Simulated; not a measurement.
# N4H8MnBr2, PBE: a self-consistent calculation at fixed positions

Program: an electronic-structure code (development build), plane waves with its own PAW datasets. The cell is a known structure type with other elements put in, then strained and with its atoms displaced. It was generated, and needn't be a real material.

## Input

Lengths are in Å, energies in eV and positions fractional. Keys for the starting density, mixing and convergence are left out.

```yaml
crystal:
  lattice:
    - [4.540997, 3.983649, -0.111733]
    - [4.608494, -4.060162, -0.005692]
    - [1.208686, 0.045067, -4.22769]
  atoms:
    - { symbol: "N", position: [0.247754, 0.8508, 0.598047] }
    - { symbol: "N", position: [0.143834, 0.756821, 0.384591] }
    - { symbol: "N", position: [0.751451, 0.143481, 0.400868] }
    - { symbol: "N", position: [0.850807, 0.250849, 0.613044] }
    - { symbol: H, position: [0.325003, 0.982568, 0.479506] }
    - { symbol: H, position: [0.021456, 0.667005, 0.517071] }
    - { symbol: H, position: [0.667981, 0.002955, 0.519717] }
    - { symbol: H, position: [0.998686, 0.330023, 0.481257] }
    - { symbol: Mn, position: [0.015203, 0.998535, 0.011043] }
    - { symbol: Br, position: [0.278436, 0.27877, 0.01929] }
    - { symbol: Br, position: [0.716235, 0.717858, 0.021869] }
    - { symbol: H, position: [0.368318, 0.729593, 0.711316] }
    - { symbol: H, position: [0.273385, 0.632661, 0.30181] }
    - { symbol: H, position: [0.637746, 0.286614, 0.282495] }
    - { symbol: H, position: [0.720344, 0.363169, 0.699958] }
kpoints:
  mp_grid: { grid: [3, 3, 4], shift: [0.5, 0.0, 0.0] }
magnetization:
  spin_polarized: false
scf:
  occupations: { method: fermi_dirac }
  lower_state_search: "off"
hamiltonian:
  pseudopotentials: { kind: paw }
  xc: pbe
basis:
  ecutwfc: 420
```

## Result

- Free energy: -11129.6977 eV per cell, -741.9798 eV per atom (its zero depends on the PAW datasets)
- Energy extrapolated to zero smearing: -11129.5678 eV per cell
- Valence electrons: 57
- k-points at the start of the run: 19
- Spin: not polarised

Electrons near each atom are the smooth valence density's integral over a sphere (radii in Å: N 1.02, H 0.66, Mn 1.40, Br 1.40). The spheres may overlap, only waves up to 11 Å⁻¹ are summed, and the values aren't ionic charges.

| Atom | Electrons |
|---|---|
| N 1 | 5.39 |
| N 2 | 5.41 |
| N 3 | 5.23 |
| N 4 | 5.31 |
| H 5 | 1.04 |
| H 6 | 1.03 |
| H 7 | 0.91 |
| H 8 | 0.88 |
| Mn 9 | 14.25 |
| Br 10 | 6.12 |
| Br 11 | 6.09 |
| H 12 | 0.82 |
| H 13 | 0.87 |
| H 14 | 0.74 |
| H 15 | 0.93 |

Long-wave Fourier components of the smooth valence density, as its integral over the cell times exp(-iG·r), in electrons:

| h k l | d, Å | Re | Im |
|---|---|---|---|
| 0 1 0 | 5.995 | 16.5 | 0.26 |
| 1 0 0 | 5.856 | 16.3 | -1.30 |
| 1 1 0 | 4.381 | 18.2 | -1.30 |
| 0 0 1 | 4.211 | 4.99 | -2.09 |
| 1 -1 0 | 4.020 | 4.79 | -1.34 |
| 1 0 1 | 3.823 | 6.14 | -1.83 |
| 0 1 1 | 3.774 | 7.09 | -0.78 |
| 1 1 1 | 3.596 | 1.87 | -1.08 |
| 0 1 -1 | 3.190 | 4.64 | 0.65 |
| 1 0 -1 | 3.120 | 5.81 | -0.29 |
| 0 2 0 | 2.998 | -4.09 | 0.53 |
| 1 -1 1 | 2.947 | 24.8 | -2.55 |
| 2 0 0 | 2.928 | -4.04 | -2.39 |
| 1 -1 -1 | 2.870 | 24.9 | 0.52 |

This state isn't known to be the ground state.
